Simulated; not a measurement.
# Cs4P6, PBE: a self-consistent calculation at fixed positions

Program: an electronic-structure code (development build), plane waves with its own PAW datasets. The cell is a known structure type with other elements put in, at an estimated volume. It was generated, and needn't be a real material.

## Input

Lengths are in Å, energies in eV and positions fractional. Keys for the starting density, mixing and convergence are left out.

```yaml
crystal:
  lattice:
    - [-4.869214, 0.0, 4.550526]
    - [4.869214, 0.0, 4.550526]
    - [0.0, 7.388417, 4.550526]
  atoms:
    - { symbol: Cs, position: [0.718, 0.282, 0.0] }
    - { symbol: Cs, position: [0.282, 0.718, 0.0] }
    - { symbol: Cs, position: [0.75, 0.25, 0.5] }
    - { symbol: Cs, position: [0.25, 0.75, 0.5] }
    - { symbol: P, position: [0.1333, 0.1333, 0.147] }
    - { symbol: P, position: [0.2803, 0.2803, 0.853] }
    - { symbol: P, position: [0.8667, 0.8667, 0.853] }
    - { symbol: P, position: [0.7197, 0.7197, 0.147] }
    - { symbol: P, position: [0.8519, 0.8519, 0.2962] }
    - { symbol: P, position: [0.1481, 0.1481, 0.7038] }
kpoints:
  mp_grid: { grid: [3, 3, 3], shift: [0.5, 0.5, 0.5] }
magnetization:
  spin_polarized: false
scf:
  occupations: { method: fermi_dirac }
  lower_state_search: "off"
hamiltonian:
  pseudopotentials: { kind: paw }
  xc: pbe
basis:
  ecutwfc: 420
```

## Result

- Free energy: -27221.8272 eV per cell, -2722.1827 eV per atom (its zero depends on the PAW datasets)
- Energy extrapolated to zero smearing: -27221.8252 eV per cell
- Valence electrons: 66
- k-points at the start of the run: 8
- Spin: not polarised

Electrons near each atom are the smooth valence density's integral over a sphere (radii in Å: Cs 1.40, P 1.39). The spheres may overlap, only waves up to 11 Å⁻¹ are summed, and the values aren't ionic charges.

| Atom | Electrons |
|---|---|
| Cs 1 | 6.72 |
| Cs 2 | 6.72 |
| Cs 3 | 6.70 |
| Cs 4 | 6.70 |
| P 5 | 4.69 |
| P 6 | 4.69 |
| P 7 | 4.69 |
| P 8 | 4.69 |
| P 9 | 4.67 |
| P 10 | 4.67 |

Long-wave Fourier components of the smooth valence density, as its integral over the cell times exp(-iG·r), in electrons:

| h k l | d, Å | Re | Im |
|---|---|---|---|
| 0 0 1 | 7.388 | 7.99 | 0.00 |
| 0 1 0 | 6.064 | 5.90 | 0.00 |
| 0 1 1 | 6.064 | 5.90 | 0.00 |
| 1 0 0 | 6.064 | 5.90 | 0.00 |
| 1 0 1 | 6.064 | 5.90 | 0.00 |
| 1 -1 0 | 4.869 | -1.28 | 0.00 |
| 1 1 1 | 4.551 | -4.84 | 0.00 |
| 1 -1 1 | 4.066 | 5.90 | 0.00 |
| 1 -1 -1 | 4.066 | 5.90 | 0.00 |
| 0 1 2 | 3.958 | -6.68 | 0.00 |
| 0 1 -1 | 3.958 | -6.68 | 0.00 |
| 1 0 2 | 3.958 | -6.68 | 0.00 |
| 1 0 -1 | 3.958 | -6.68 | 0.00 |
| 1 1 0 | 3.875 | 10.5 | 0.00 |

This state isn't known to be the ground state.
